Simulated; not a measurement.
# Pb4Fe3O8Cl, a composed functional: a self-consistent calculation at fixed positions

Program: an electronic-structure code (development build), plane waves with its own PAW datasets. The cell matches entry 9009448 of the Crystallography Open Database, at 1.014 times its volume per atom.

## Input

Lengths are in Å, energies in eV and positions fractional. Keys for the starting density, mixing and convergence are left out.

```yaml
crystal:
  lattice:
    - [3.93854844, 0.0, 0.0]
    - [0.0, 3.93854844, 0.0]
    - [0.0, 0.0, 15.38244301]
  atoms:
    - { symbol: Pb, position: [0.0, 0.0, 0.0] }
    - { symbol: Pb, position: [0.0, 0.0, 0.237] }
    - { symbol: Pb, position: [0.0, 0.0, 0.501] }
    - { symbol: Pb, position: [0.0, 0.0, 0.745] }
    - { symbol: Fe, position: [0.5, 0.5, 0.363] }
    - { symbol: Fe, position: [0.5, 0.5, 0.619] }
    - { symbol: Fe, position: [0.5, 0.5, 0.87] }
    - { symbol: O, position: [0.5, 0.0, 0.339] }
    - { symbol: O, position: [0.0, 0.5, 0.339] }
    - { symbol: O, position: [0.5, 0.5, 0.478] }
    - { symbol: O, position: [0.5, 0.0, 0.607] }
    - { symbol: O, position: [0.0, 0.5, 0.607] }
    - { symbol: O, position: [0.5, 0.5, 0.747] }
    - { symbol: O, position: [0.5, 0.0, 0.915] }
    - { symbol: O, position: [0.0, 0.5, 0.915] }
    - { symbol: Cl, position: [0.5, 0.5, 0.121] }
kpoints:
  mp_grid: { grid: [5, 5, 2], shift: [0.5, 0.5, 0.0] }
magnetization:
  spin_polarized: false
scf:
  occupations: { method: cold, width: 0.0115 }
  lower_state_search: "off"
hamiltonian:
  pseudopotentials: { kind: paw }
  xc: { exchange: r2scan, correlation: pbesol }
basis:
  ecutwfc: 500
```

## Result

- Free energy: -66853.3170 eV per cell, -4178.3323 eV per atom (its zero depends on the PAW datasets)
- Energy extrapolated to zero smearing: -66853.3164 eV per cell
- Valence electrons: 159
- k-points at the start of the run: 12
- Spin: not polarised

Electrons near each atom are the smooth valence density's integral over a sphere (radii in Å: Pb 1.40, Fe 1.40, O 0.95, Cl 1.28). The spheres may overlap, only waves up to 11 Å⁻¹ are summed, and the values aren't ionic charges.

| Atom | Electrons |
|---|---|
| Pb 1 | 11.90 |
| Pb 2 | 11.78 |
| Pb 3 | 11.74 |
| Pb 4 | 11.67 |
| Fe 5 | 16.28 |
| Fe 6 | 16.13 |
| Fe 7 | 15.74 |
| O 8 | 5.65 |
| O 9 | 5.65 |
| O 10 | 5.65 |
| O 11 | 5.68 |
| O 12 | 5.68 |
| O 13 | 5.67 |
| O 14 | 5.66 |
| O 15 | 5.66 |
| Cl 16 | 6.22 |

Long-wave Fourier components of the smooth valence density, as the integral over the cell of the density times exp(-iG·r), in electrons:

| h k l | d, Å | Re | Im |
|---|---|---|---|
| 0 0 1 | 15.382 | -16.8 | 14.1 |
| 0 0 2 | 7.691 | 1.46 | 16.1 |
| 0 0 3 | 5.128 | 15.1 | 20.0 |
| 0 1 0 | 3.938 | -15.9 | 0.00 |
| 1 0 0 | 3.938 | -15.9 | 0.00 |
| 0 0 4 | 3.846 | -17.5 | -4.71 |
| 0 1 1 | 3.816 | 11.1 | -9.49 |
| 0 1 -1 | 3.816 | 11.1 | 9.49 |
| 1 0 1 | 3.816 | 11.1 | -9.49 |
| 1 0 -1 | 3.816 | 11.1 | 9.49 |
| 0 1 2 | 3.506 | 1.89 | -11.0 |
| 0 1 -2 | 3.506 | 1.89 | 11.0 |
| 1 0 2 | 3.506 | 1.89 | -11.0 |
| 1 0 -2 | 3.506 | 1.89 | 11.0 |

This state isn't known to be the ground state. Spin polarisation was switched off, and a magnetic state may lie much lower.
